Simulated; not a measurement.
# S4Rh2Cu, r2SCAN +U: a self-consistent calculation at fixed positions

Program: an electronic-structure code (development build), plane waves with its own PAW datasets. The cell is a known structure type with other elements put in, at an estimated volume. It was generated, and needn't be a real material.

## Input

Lengths are in Å, energies in eV and positions fractional. Keys for the starting density, mixing and convergence are left out.

```yaml
crystal:
  lattice:
    - [0.0, 3.477475, 0.0]
    - [5.86932861, -1.738737, 0.0]
    - [2.8437128, 0.0, -5.26812014]
  atoms:
    - { symbol: S, position: [0.118, 0.236, 0.545] }
    - { symbol: S, position: [0.882, 0.764, 0.455] }
    - { symbol: S, position: [0.634, 0.268, 0.019] }
    - { symbol: S, position: [0.366, 0.732, 0.981] }
    - { symbol: Rh, position: [0.734, 0.468, 0.288] }
    - { symbol: Rh, position: [0.266, 0.532, 0.712] }
    - { symbol: Cu, position: [0.0, 0.0, 0.0] }
kpoints:
  mp_grid: { grid: [6, 4, 4], shift: [0.5, 0.0, 0.0] }
magnetization:
  spin_polarized: false
scf:
  occupations: { method: fermi_dirac }
hamiltonian:
  pseudopotentials: { kind: paw }
  xc: r2scan
  hubbard:
    projectors: atomic
    sites:
      - { species: Cu, l: d, u_eff: 4.62 }
      - { species: Rh, l: d, u_eff: 3.72 }
basis:
  ecutwfc: 500
```

## Result

- Free energy: -23083.8807 eV per cell, -3297.6972 eV per atom (its zero depends on the PAW datasets)
- Energy extrapolated to zero smearing: -23083.8348 eV per cell
- Valence electrons: 77
- k-points at the start of the run: 48
- Spin: not polarised

Electrons near each atom are the smooth valence density's integral over a sphere (radii in Å: S 1.32, Rh 1.40, Cu 1.40). The spheres may overlap, only waves up to 11 Å⁻¹ are summed, and the values aren't ionic charges.

| Atom | Electrons |
|---|---|
| S 1 | 5.53 |
| S 2 | 5.53 |
| S 3 | 5.46 |
| S 4 | 5.46 |
| Rh 5 | 16.67 |
| Rh 6 | 16.67 |
| Cu 7 | 18.86 |

Eigenvalues of the Hubbard occupation matrices (for one spin):

- Rh 5 4d: 0.74 0.75 0.96 0.97 0.98
- Rh 6 4d: 0.74 0.75 0.96 0.97 0.98
- Cu 7 3d: 0.96 0.97 0.99 0.99 0.99

Long-wave Fourier components of the smooth valence density, as its integral over the cell times exp(-iG·r), in electrons:

| h k l | d, Å | Re | Im |
|---|---|---|---|
| 0 0 1 | 5.268 | 10.7 | 0.00 |
| 0 1 0 | 5.165 | -11.1 | 0.00 |
| 0 1 1 | 5.090 | 17.8 | 0.00 |
| 1 0 0 | 3.296 | 13.2 | 0.00 |
| 1 -1 0 | 3.296 | 13.2 | 0.00 |
| 0 1 -1 | 3.037 | 22.1 | 0.00 |
| 1 0 1 | 3.006 | 30.3 | 0.00 |
| 1 -1 -1 | 3.006 | 30.3 | 0.00 |
| 0 1 2 | 2.991 | 31.0 | 0.00 |
| 0 2 1 | 2.934 | 18.1 | 0.00 |
| 0 0 2 | 2.634 | 4.03 | 0.00 |
| 1 0 -1 | 2.621 | -10.7 | 0.00 |
| 1 -1 1 | 2.621 | -10.7 | 0.00 |
| 0 2 0 | 2.582 | 23.3 | 0.00 |

This state isn't known to be the ground state.
